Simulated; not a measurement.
# LaB6, PBE: a self-consistent calculation at fixed positions

Program: an electronic-structure code (development build), plane waves with its own PAW datasets. The cell matches entry 1000057 of the Crystallography Open Database, at 1.033 times its volume per atom.

## Input

Lengths are in Å, energies in eV and positions fractional. Keys for the starting density, mixing and convergence are left out.

```yaml
crystal:
  lattice:
    - [4.201758, 0.0, 0.0]
    - [0.0, 4.201758, 0.0]
    - [0.0, 0.0, 4.201758]
  atoms:
    - { symbol: La, position: [0.0, 0.0, 0.0] }
    - { symbol: B, position: [0.1975, 0.5, 0.5] }
    - { symbol: B, position: [0.5, 0.1975, 0.5] }
    - { symbol: B, position: [0.8025, 0.5, 0.5] }
    - { symbol: B, position: [0.5, 0.8025, 0.5] }
    - { symbol: B, position: [0.5, 0.5, 0.1975] }
    - { symbol: B, position: [0.5, 0.5, 0.8025] }
kpoints:
  mp_grid: { grid: [4, 4, 4], shift: [0.0, 0.0, 0.0] }
magnetization:
  spin_polarized: false
scf:
  occupations: { method: fermi_dirac }
  lower_state_search: "off"
hamiltonian:
  pseudopotentials: { kind: paw }
  xc: pbe
basis:
  ecutwfc: 420
```

## Result

- Free energy: -7189.4143 eV per cell, -1027.0592 eV per atom (its zero depends on the PAW datasets)
- Energy extrapolated to zero smearing: -7189.3889 eV per cell
- Valence electrons: 29
- k-points at the start of the run: 10
- Spin: not polarised

Electrons near each atom are the smooth valence density's integral over a sphere (radii in Å: La 1.40, B 1.15). The spheres may overlap, only waves up to 11 Å⁻¹ are summed, and the values aren't ionic charges.

| Atom | Electrons |
|---|---|
| La 1 | 8.18 |
| B 2 | 3.47 |
| B 3 | 3.47 |
| B 4 | 3.47 |
| B 5 | 3.47 |
| B 6 | 3.47 |
| B 7 | 3.47 |

Long-wave Fourier components of the smooth valence density, as its integral over the cell times exp(-iG·r), in electrons:

| h k l | d, Å | Re | Im |
|---|---|---|---|
| 0 0 1 | 4.202 | -0.63 | 0.00 |
| 0 1 0 | 4.202 | -0.63 | 0.00 |
| 1 0 0 | 4.202 | -0.63 | 0.00 |
| 0 1 1 | 2.971 | 4.85 | 0.00 |
| 0 1 -1 | 2.971 | 4.85 | 0.00 |
| 1 0 1 | 2.971 | 4.85 | 0.00 |
| 1 0 -1 | 2.971 | 4.85 | 0.00 |
| 1 1 0 | 2.971 | 4.85 | 0.00 |
| 1 -1 0 | 2.971 | 4.85 | 0.00 |
| 1 1 1 | 2.426 | 4.53 | 0.00 |
| 1 1 -1 | 2.426 | 4.53 | 0.00 |
| 1 -1 1 | 2.426 | 4.53 | 0.00 |
| 1 -1 -1 | 2.426 | 4.53 | 0.00 |
| 0 0 2 | 2.101 | 3.27 | 0.00 |

This state isn't known to be the ground state.
